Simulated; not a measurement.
# BaNiY2O5, LDA with spin-orbit coupling: a self-consistent calculation at fixed positions

Program: an electronic-structure code (development build), plane waves with its own PAW datasets. The cell is strained, with displaced atoms. It was generated, and needn't be a real material.

## Input

Lengths are in Å, energies in eV and positions fractional. Keys for the starting density, mixing and convergence are left out.

```yaml
crystal:
  lattice:
    - [0.001868, 5.830421, 0.026588]
    - [3.803726, 0.001219, 0.00323]
    - [1.897938, 2.889716, -5.727532]
  atoms:
    - { symbol: Ba, position: [0.032861, 0.973128, 0.996873] }
    - { symbol: Ni, position: [0.5118, 0.489789, 0.994657] }
    - { symbol: "Y", position: [0.701951, 0.231131, 0.592337] }
    - { symbol: "Y", position: [0.287527, 0.780444, 0.410896] }
    - { symbol: O, position: [0.102936, 0.341124, 0.320244] }
    - { symbol: O, position: [0.568833, 0.327463, 0.294497] }
    - { symbol: O, position: [0.903315, 0.644498, 0.727022] }
    - { symbol: O, position: [0.412698, 0.692665, 0.687273] }
    - { symbol: O, position: [0.50954, 0.988231, 0.010255] }
kpoints:
  mp_grid: { grid: [4, 5, 3], shift: [0.5, 0.5, 0.0] }
magnetization:
  noncollinear: true
  spin_orbit: true
scf:
  occupations: { method: fermi_dirac, width: 0.0161 }
hamiltonian:
  pseudopotentials: { kind: paw_fr }
  xc: lda
basis:
  ecutwfc: 420
```

## Result

- Free energy: -21838.2684 eV per cell, -2426.4743 eV per atom (its zero depends on the PAW datasets)
- Energy extrapolated to zero smearing: -21838.2629 eV per cell
- Valence electrons: 80
- k-points at the start of the run: 30
- Spin: spinor wavefunctions, with every site's spin moment under 0.01 μB

Electrons near each atom are the smooth valence density's integral over a sphere (radii in Å: Ba 1.40, Ni 1.38, Y 1.40, O 0.95). The spheres may overlap, only waves up to 11 Å⁻¹ are summed, and the values aren't ionic charges.

| Atom | Electrons |
|---|---|
| Ba 1 | 7.35 |
| Ni 2 | 17.98 |
| Y 3 | 8.95 |
| Y 4 | 9.09 |
| O 5 | 5.63 |
| O 6 | 5.60 |
| O 7 | 5.59 |
| O 8 | 5.62 |
| O 9 | 5.71 |

Long-wave Fourier components of the smooth valence density, as its integral over the cell times exp(-iG·r), in electrons:

| h k l | d, Å | Re | Im |
|---|---|---|---|
| 0 0 1 | 5.742 | 7.81 | 0.73 |
| 1 0 0 | 5.218 | -20.3 | -0.75 |
| 1 0 1 | 5.180 | -20.5 | 2.49 |
| 0 1 0 | 3.613 | -13.0 | 0.14 |
| 0 1 1 | 3.609 | -13.3 | -0.08 |
| 1 0 -1 | 3.213 | -4.68 | 1.40 |
| 1 0 2 | 3.187 | -5.54 | 2.03 |
| 1 1 1 | 3.187 | 4.42 | 0.86 |
| 1 -1 0 | 3.185 | 0.82 | -3.52 |
| 2 0 1 | 2.915 | 13.5 | -2.78 |
| 0 0 2 | 2.871 | 11.1 | 1.76 |
| 1 1 0 | 2.794 | 19.3 | -0.61 |
| 1 -1 -1 | 2.789 | 18.9 | -2.68 |
| 1 -1 1 | 2.781 | 20.5 | -4.15 |

A later search on this cell and these settings reached a state 17 meV per atom lower, so the state above isn't the ground state.
